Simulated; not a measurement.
# Rb4S12Sb4C4Ag4N4, a composed functional: a self-consistent calculation at fixed positions

Program: an electronic-structure code (development build), plane waves with its own PAW datasets. The cell is a stack of two films. It was generated, and needn't be a real material.

## Input

Lengths are in Å, energies in eV and positions fractional. Keys for the starting density, mixing and convergence are left out.

```yaml
crystal:
  lattice:
    - [6.046376, 0.085179, 0.032722]
    - [0.952044, -6.081473, 0.059863]
    - [0.108529, -0.183197, 20.586085]
  atoms:
    - { symbol: Rb, position: [0.608498, 0.509789, 0.207486] }
    - { symbol: S, position: [0.642389, 0.511036, 0.390416] }
    - { symbol: Sb, position: [0.95463, 0.945692, 0.258056] }
    - { symbol: Sb, position: [0.628642, 0.858559, 0.414114] }
    - { symbol: Sb, position: [0.726068, 0.353458, 0.523822] }
    - { symbol: Sb, position: [0.973431, 0.694567, 0.066039] }
    - { symbol: S, position: [0.575065, 0.966756, 0.27273] }
    - { symbol: S, position: [0.389989, 0.341739, 0.542613] }
    - { symbol: Rb, position: [0.314935, 0.148867, 0.11243] }
    - { symbol: S, position: [0.008474, 0.867532, 0.391044] }
    - { symbol: Rb, position: [0.185778, 0.341074, 0.372929] }
    - { symbol: S, position: [0.838338, 0.049295, 0.107052] }
    - { symbol: S, position: [0.070094, 0.589572, 0.223025] }
    - { symbol: S, position: [0.344276, 0.646061, 0.048944] }
    - { symbol: Rb, position: [0.19583, 0.877738, 0.560783] }
    - { symbol: S, position: [0.729634, 0.74029, 0.549662] }
    - { symbol: C, position: [0.244169, 0.739343, 0.986537] }
    - { symbol: C, position: [0.973728, 0.45799, 0.867994] }
    - { symbol: C, position: [0.814505, 0.562398, 0.685103] }
    - { symbol: C, position: [0.087427, 0.832735, 0.802537] }
    - { symbol: Ag, position: [0.577391, 0.89892, 0.871321] }
    - { symbol: Ag, position: [0.792438, 0.131257, 0.984776] }
    - { symbol: Ag, position: [0.484802, 0.399968, 0.803535] }
    - { symbol: Ag, position: [0.257219, 0.160633, 0.689544] }
    - { symbol: S, position: [0.314971, 0.867768, 0.766773] }
    - { symbol: S, position: [0.790655, 0.348552, 0.726956] }
    - { symbol: S, position: [0.747881, 0.443863, 0.914156] }
    - { symbol: S, position: [0.273259, 0.96354, 0.948405] }
    - { symbol: "N", position: [0.235366, 0.488303, 0.633797] }
    - { symbol: "N", position: [0.163662, 0.424935, 0.85442] }
    - { symbol: "N", position: [0.762624, 0.758821, 0.67104] }
    - { symbol: "N", position: [0.896407, 0.886816, 0.818827] }
kpoints:
  mp_grid: { grid: [3, 3, 1], shift: [0.0, 0.5, 0.0] }
magnetization:
  spin_polarized: false
scf:
  occupations: { method: cold, width: 0.1669 }
  lower_state_search: "off"
hamiltonian:
  pseudopotentials: { kind: paw }
  xc: { exchange: slater, correlation: lda }
basis:
  ecutwfc: 420
```

## Result

- Free energy: -80752.0150 eV per cell, -2523.5005 eV per atom (its zero depends on the PAW datasets)
- Energy extrapolated to zero smearing: -80752.0182 eV per cell
- Valence electrons: 280
- k-points at the start of the run: 5
- Spin: not polarised

Electrons near each atom are the smooth valence density's integral over a sphere (radii in Å: Rb 1.40, S 1.32, Sb 1.40, C 1.06, Ag 1.40, N 1.02). The spheres may overlap, only waves up to 11 Å⁻¹ are summed, and the values aren't ionic charges.

| Atom | Electrons |
|---|---|
| Rb 1 | 7.48 |
| S 2 | 5.43 |
| Sb 3 | 13.20 |
| Sb 4 | 13.28 |
| Sb 5 | 13.33 |
| Sb 6 | 13.26 |
| S 7 | 5.33 |
| S 8 | 5.49 |
| Rb 9 | 7.47 |
| S 10 | 5.30 |
| Rb 11 | 7.47 |
| S 12 | 5.31 |
| S 13 | 5.34 |
| S 14 | 6.19 |
| Rb 15 | 7.48 |
| S 16 | 5.19 |
| C 17 | 4.52 |
| C 18 | 4.80 |
| C 19 | 4.71 |
| C 20 | 4.80 |
| Ag 21 | 18.01 |
| Ag 22 | 18.00 |
| Ag 23 | 18.01 |
| Ag 24 | 17.98 |
| S 25 | 5.78 |
| S 26 | 5.77 |
| S 27 | 5.64 |
| S 28 | 5.74 |
| N 29 | 4.28 |
| N 30 | 5.28 |
| N 31 | 5.06 |
| N 32 | 5.20 |

Long-wave Fourier components of the smooth valence density, as its integral over the cell times exp(-iG·r), in electrons:

| h k l | d, Å | Re | Im |
|---|---|---|---|
| 0 0 1 | 20.583 | 17.2 | 29.8 |
| 0 0 2 | 10.291 | -1.76 | 17.2 |
| 0 0 3 | 6.861 | -4.46 | -4.60 |
| 0 1 0 | 6.093 | 15.5 | 4.99 |
| 1 0 0 | 5.987 | -6.67 | 21.2 |
| 0 1 1 | 5.872 | 35.6 | -5.12 |
| 0 1 -1 | 5.814 | -6.66 | 14.9 |
| 1 0 1 | 5.761 | 24.7 | -22.1 |
| 1 0 -1 | 5.736 | -6.38 | 29.3 |
| 0 1 2 | 5.285 | -7.08 | 13.8 |
| 0 1 -2 | 5.202 | 13.6 | -5.74 |
| 1 0 2 | 5.193 | -19.0 | -0.11 |
| 1 0 -2 | 5.157 | 26.4 | 48.1 |
| 0 0 4 | 5.146 | 4.63 | -12.0 |

This state isn't known to be the ground state.
